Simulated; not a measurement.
# F8Li4Cs4, a composed functional: a self-consistent calculation at fixed positions

Program: an electronic-structure code (development build), plane waves with its own PAW datasets. The cell is a known structure type with other elements put in, at an estimated volume, with no exact symmetry. It was generated, and needn't be a real material.

## Input

Lengths are in Å, energies in eV and positions fractional. Keys for the starting density, mixing and convergence are left out.

```yaml
crystal:
  lattice:
    - [6.04036098, -0.22401076, -0.08438707]
    - [3.23710927, -5.69847418, -0.18721566]
    - [0.23106875, -0.20811779, -8.03661208]
  atoms:
    - { symbol: F, position: [0.656607, 0.679266, 0.745543] }
    - { symbol: F, position: [0.347398, 0.330604, 0.244709] }
    - { symbol: Li, position: [0.453756, 0.585714, 0.641126] }
    - { symbol: Li, position: [0.961814, 0.580315, 0.861277] }
    - { symbol: Li, position: [0.538874, 0.41437, 0.362917] }
    - { symbol: Li, position: [0.03642, 0.429744, 0.139026] }
    - { symbol: Cs, position: [0.660226, 0.182565, 0.922843] }
    - { symbol: Cs, position: [0.168093, 0.176411, 0.571544] }
    - { symbol: Cs, position: [0.346673, 0.819837, 0.068857] }
    - { symbol: Cs, position: [0.847106, 0.819801, 0.419904] }
    - { symbol: F, position: [0.157696, 0.70238, 0.749155] }
    - { symbol: F, position: [0.845302, 0.306528, 0.246997] }
    - { symbol: F, position: [0.591619, 0.297243, 0.575476] }
    - { symbol: F, position: [0.114937, 0.290644, 0.925053] }
    - { symbol: F, position: [0.407063, 0.703321, 0.4211] }
    - { symbol: F, position: [0.892085, 0.699705, 0.076371] }
kpoints:
  mp_grid: { grid: [4, 3, 3], shift: [0.5, 0.0, 0.0] }
magnetization:
  spin_polarized: false
scf:
  occupations: { method: fermi_dirac, width: 0.1222 }
  lower_state_search: "off"
hamiltonian:
  pseudopotentials: { kind: paw }
  xc: { exchange: rpw86, correlation: pbe }
basis:
  ecutwfc: 420
```

## Result

- Free energy: -30271.6630 eV per cell, -1891.9789 eV per atom (its zero depends on the PAW datasets)
- Energy extrapolated to zero smearing: -30271.6630 eV per cell
- Valence electrons: 104
- k-points at the start of the run: 18
- Spin: not polarised

Electrons near each atom are the smooth valence density's integral over a sphere (radii in Å: F 0.96, Li 1.40, Cs 1.40). The spheres may overlap, only waves up to 11 Å⁻¹ are summed, and the values aren't ionic charges.

| Atom | Electrons |
|---|---|
| F 1 | 6.70 |
| F 2 | 6.70 |
| Li 3 | 4.90 |
| Li 4 | 4.66 |
| Li 5 | 4.94 |
| Li 6 | 5.29 |
| Cs 7 | 6.69 |
| Cs 8 | 6.69 |
| Cs 9 | 6.70 |
| Cs 10 | 6.69 |
| F 11 | 6.71 |
| F 12 | 6.70 |
| F 13 | 6.74 |
| F 14 | 6.74 |
| F 15 | 6.74 |
| F 16 | 6.76 |

Long-wave Fourier components of the smooth valence density, as its integral over the cell times exp(-iG·r), in electrons:

| h k l | d, Å | Re | Im |
|---|---|---|---|
| 0 0 1 | 8.025 | 0.32 | -0.17 |
| 0 1 0 | 5.569 | -15.9 | 0.36 |
| 1 1 0 | 5.470 | 0.86 | 0.16 |
| 1 0 0 | 5.141 | -1.27 | -0.49 |
| 0 1 1 | 4.686 | -7.06 | 0.65 |
| 1 1 1 | 4.653 | -13.1 | -0.10 |
| 0 1 -1 | 4.473 | 6.86 | -1.28 |
| 1 1 -1 | 4.398 | -14.7 | -0.40 |
| 1 0 1 | 4.351 | 14.7 | -0.38 |
| 1 0 -1 | 4.308 | 13.0 | 0.40 |
| 0 0 2 | 4.013 | -1.09 | -0.38 |
| 0 1 2 | 3.335 | 10.0 | 0.16 |
| 1 1 2 | 3.333 | -2.49 | 0.30 |
| 1 2 0 | 3.271 | 1.97 | -0.59 |

This state isn't known to be the ground state.
